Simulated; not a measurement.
# S2KCr, revPBE0: a self-consistent calculation at fixed positions

Program: an electronic-structure code (development build), plane waves with its own PAW datasets. The cell is strained, with displaced atoms. It was generated, and needn't be a real material.

## Input

Lengths are in Å, energies in eV and positions fractional. Keys for the starting density, mixing and convergence are left out.

```yaml
crystal:
  lattice:
    - [3.581149, 0.084463, -0.03675]
    - [-1.717427, 2.973511, 0.086945]
    - [-0.12041, -1.856134, 7.176863]
  atoms:
    - { symbol: S, position: [0.399228, 0.488704, 0.84349] }
    - { symbol: S, position: [0.771955, 0.433883, 0.136085] }
    - { symbol: K, position: [0.474789, 0.00564, 0.508962] }
    - { symbol: Cr, position: [0.003399, 0.939804, 0.988966], spin: 3.0 }
kpoints:
  mp_grid: { grid: [6, 6, 3], shift: [0, 0, 0] }
magnetization:
  spin_polarized: true
scf:
  occupations: { method: fermi_dirac }
hamiltonian:
  pseudopotentials: { kind: paw }
  xc: revpbe0
basis:
  ecutwfc: 420
```

## Result

- Free energy: -6732.0758 eV per cell, -1683.0190 eV per atom (its zero depends on the PAW datasets)
- Energy extrapolated to zero smearing: -6732.0758 eV per cell
- Valence electrons: 35
- k-points at the start of the run: 56
- Spin: collinear
- Total spin moment of the cell: about 3.0 μB

Electrons near each atom are the smooth valence density's integral over a sphere (radii in Å: S 1.32, K 1.40, Cr 1.40). The spheres may overlap, only waves up to 11 Å⁻¹ are summed, and the values aren't ionic charges. The spin moments are the program's own, from other spheres that don't overlap.

| Atom | Electrons | Spin moment, μB |
|---|---|---|
| S 1 | 5.77 | -0.02 |
| S 2 | 5.70 | -0.05 |
| K 3 | 7.88 | 0.01 |
| Cr 4 | 14.12 | 2.47 |

Long-wave Fourier components of the smooth valence density, as its integral over the cell times exp(-iG·r), in electrons:

| h k l | d, Å | Re | Im |
|---|---|---|---|
| 0 0 1 | 7.216 | 11.4 | 1.75 |
| 0 0 2 | 3.608 | 14.0 | 0.53 |
| 1 0 0 | 3.112 | 2.48 | 0.08 |
| 1 0 -1 | 3.015 | 9.98 | 3.31 |
| 1 -1 0 | 3.000 | 4.51 | -5.47 |
| 0 1 -1 | 2.964 | 1.47 | 2.32 |
| 0 1 0 | 2.935 | 8.52 | 2.03 |
| 1 -1 1 | 2.872 | 11.0 | -0.14 |
| 1 0 1 | 2.723 | 15.4 | -0.16 |
| 1 -1 -1 | 2.679 | 14.8 | -5.75 |
| 0 1 -2 | 2.582 | 14.2 | 2.52 |
| 1 0 -2 | 2.538 | 1.84 | -0.56 |
| 0 1 1 | 2.526 | 0.69 | 3.15 |
| 1 -1 2 | 2.427 | 1.07 | -0.33 |

This state isn't known to be the ground state. A hybrid can settle in a wrong state on a partly filled d or f shell, so these values are doubtful.
